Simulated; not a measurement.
# SiMg2, PBE: a self-consistent calculation at fixed positions

Program: an electronic-structure code (development build), plane waves with its own PAW datasets. The cell is strained, with displaced atoms. It was generated, and needn't be a real material.

## Input

Lengths are in Å, energies in eV and positions fractional. Keys for the starting density, mixing and convergence are left out.

```yaml
crystal:
  lattice:
    - [-0.000327, 3.188709, 3.196417]
    - [3.20345, -0.007497, 3.203586]
    - [3.193282, 3.18571, 0.002671]
  atoms:
    - { symbol: Si, position: [0.025807, 0.013242, 0.965902] }
    - { symbol: Mg, position: [0.245553, 0.221478, 0.251697] }
    - { symbol: Mg, position: [0.764705, 0.734122, 0.772188] }
kpoints:
  mp_grid: { grid: [5, 5, 5], shift: [0.5, 0.0, 0.5] }
magnetization:
  spin_polarized: false
scf:
  occupations: { method: fermi_dirac }
  lower_state_search: "off"
hamiltonian:
  pseudopotentials: { kind: paw }
  xc: pbe
basis:
  ecutwfc: 420
```

## Result

- Free energy: -4483.7777 eV per cell, -1494.5926 eV per atom (its zero depends on the PAW datasets)
- Energy extrapolated to zero smearing: -4483.7752 eV per cell
- Valence electrons: 24
- k-points at the start of the run: 63
- Spin: not polarised

Electrons near each atom are the smooth valence density's integral over a sphere (radii in Å: Si 1.40, Mg 1.40). The spheres may overlap, only waves up to 11 Å⁻¹ are summed, and the values aren't ionic charges.

| Atom | Electrons |
|---|---|
| Si 1 | 3.34 |
| Mg 2 | 8.95 |
| Mg 3 | 8.95 |

Long-wave Fourier components of the smooth valence density, as its integral over the cell times exp(-iG·r), in electrons:

| h k l | d, Å | Re | Im |
|---|---|---|---|
| 0 1 0 | 3.700 | 2.45 | -0.09 |
| 1 0 0 | 3.689 | 2.74 | -0.34 |
| 1 1 1 | 3.688 | -0.69 | -0.15 |
| 0 0 1 | 3.684 | 2.77 | 0.34 |
| 1 1 0 | 3.199 | -13.1 | -1.91 |
| 0 1 1 | 3.199 | -13.1 | -0.75 |
| 1 0 1 | 3.191 | -13.0 | 1.63 |
| 1 2 1 | 2.265 | 12.1 | 2.05 |
| 1 -1 0 | 2.263 | 12.4 | -2.13 |
| 0 1 -1 | 2.261 | 12.3 | 2.58 |
| 1 0 -1 | 2.258 | 12.5 | 0.47 |
| 2 1 1 | 2.257 | 12.2 | -0.03 |
| 1 1 2 | 2.255 | 12.2 | -0.49 |
| 0 2 1 | 1.932 | -1.72 | -0.31 |

This state isn't known to be the ground state.
